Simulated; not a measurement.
# Bi2Au4O8Li2, r2SCAN: a self-consistent calculation at fixed positions

Program: an electronic-structure code (development build), plane waves with its own PAW datasets. The cell is a known structure type with other elements put in, at an estimated volume. It was generated, and needn't be a real material.

## Input

Lengths are in Å, energies in eV and positions fractional. Keys for the starting density, mixing and convergence are left out.

```yaml
crystal:
  lattice:
    - [7.116675, 0.0, 0.0]
    - [0.0, 7.116675, 0.0]
    - [0.0, 0.0, 4.485393]
  atoms:
    - { symbol: Bi, position: [0.25, 0.25, 0.4956] }
    - { symbol: Bi, position: [0.75, 0.75, 0.5044] }
    - { symbol: Au, position: [0.0, 0.0, 0.0] }
    - { symbol: Au, position: [0.5, 0.0, 0.0] }
    - { symbol: Au, position: [0.5, 0.5, 0.0] }
    - { symbol: Au, position: [0.0, 0.5, 0.0] }
    - { symbol: O, position: [0.25, 0.9778, 0.235] }
    - { symbol: O, position: [0.5222, 0.25, 0.235] }
    - { symbol: O, position: [0.25, 0.5222, 0.235] }
    - { symbol: O, position: [0.9778, 0.25, 0.235] }
    - { symbol: O, position: [0.75, 0.0222, 0.765] }
    - { symbol: O, position: [0.0222, 0.75, 0.765] }
    - { symbol: O, position: [0.75, 0.4778, 0.765] }
    - { symbol: O, position: [0.4778, 0.75, 0.765] }
    - { symbol: Li, position: [0.75, 0.25, 0.5] }
    - { symbol: Li, position: [0.25, 0.75, 0.5] }
kpoints:
  mp_grid: { grid: [3, 3, 4], shift: [0.0, 0.0, 0.0] }
magnetization:
  spin_polarized: false
scf:
  occupations: { method: fermi_dirac }
  lower_state_search: "off"
hamiltonian:
  pseudopotentials: { kind: paw }
  xc: r2scan
total_charge: -2
basis:
  ecutwfc: 500
```

## Result

- Free energy: -82402.3824 eV per cell, -5150.1489 eV per atom (its zero depends on the PAW datasets)
- Energy extrapolated to zero smearing: -82402.3322 eV per cell
- Valence electrons: 162
- k-points at the start of the run: 9
- Spin: not polarised

Electrons near each atom are the smooth valence density's integral over a sphere (radii in Å: Bi 1.40, Au 1.40, O 0.95, Li 1.40). The spheres may overlap, only waves up to 11 Å⁻¹ are summed, and the values aren't ionic charges.

| Atom | Electrons |
|---|---|
| Bi 1 | 12.85 |
| Bi 2 | 12.85 |
| Au 3 | 18.21 |
| Au 4 | 18.21 |
| Au 5 | 18.21 |
| Au 6 | 18.21 |
| O 7 | 5.72 |
| O 8 | 5.72 |
| O 9 | 5.72 |
| O 10 | 5.72 |
| O 11 | 5.72 |
| O 12 | 5.72 |
| O 13 | 5.72 |
| O 14 | 5.72 |
| Li 15 | 3.44 |
| Li 16 | 3.44 |

Long-wave Fourier components of the smooth valence density, as its integral over the cell times exp(-iG·r), in electrons:

| h k l | d, Å | Re | Im |
|---|---|---|---|
| 1 1 0 | 5.032 | -12.0 | 0.00 |
| 1 -1 0 | 5.032 | 12.0 | 0.00 |
| 0 0 1 | 4.485 | 38.0 | 0.00 |
| 0 1 1 | 3.795 | -17.6 | 0.00 |
| 0 1 -1 | 3.795 | 17.6 | 0.00 |
| 1 0 1 | 3.795 | -17.6 | 0.00 |
| 1 0 -1 | 3.795 | 17.6 | 0.00 |
| 0 2 0 | 3.558 | 30.0 | 0.00 |
| 2 0 0 | 3.558 | 30.0 | 0.00 |
| 1 1 1 | 3.348 | 13.9 | 0.00 |
| 1 1 -1 | 3.348 | 13.9 | 0.00 |
| 1 -1 1 | 3.348 | -13.9 | 0.00 |
| 1 -1 -1 | 3.348 | -13.9 | 0.00 |
| 0 2 1 | 2.788 | 61.9 | 0.00 |

This state isn't known to be the ground state.
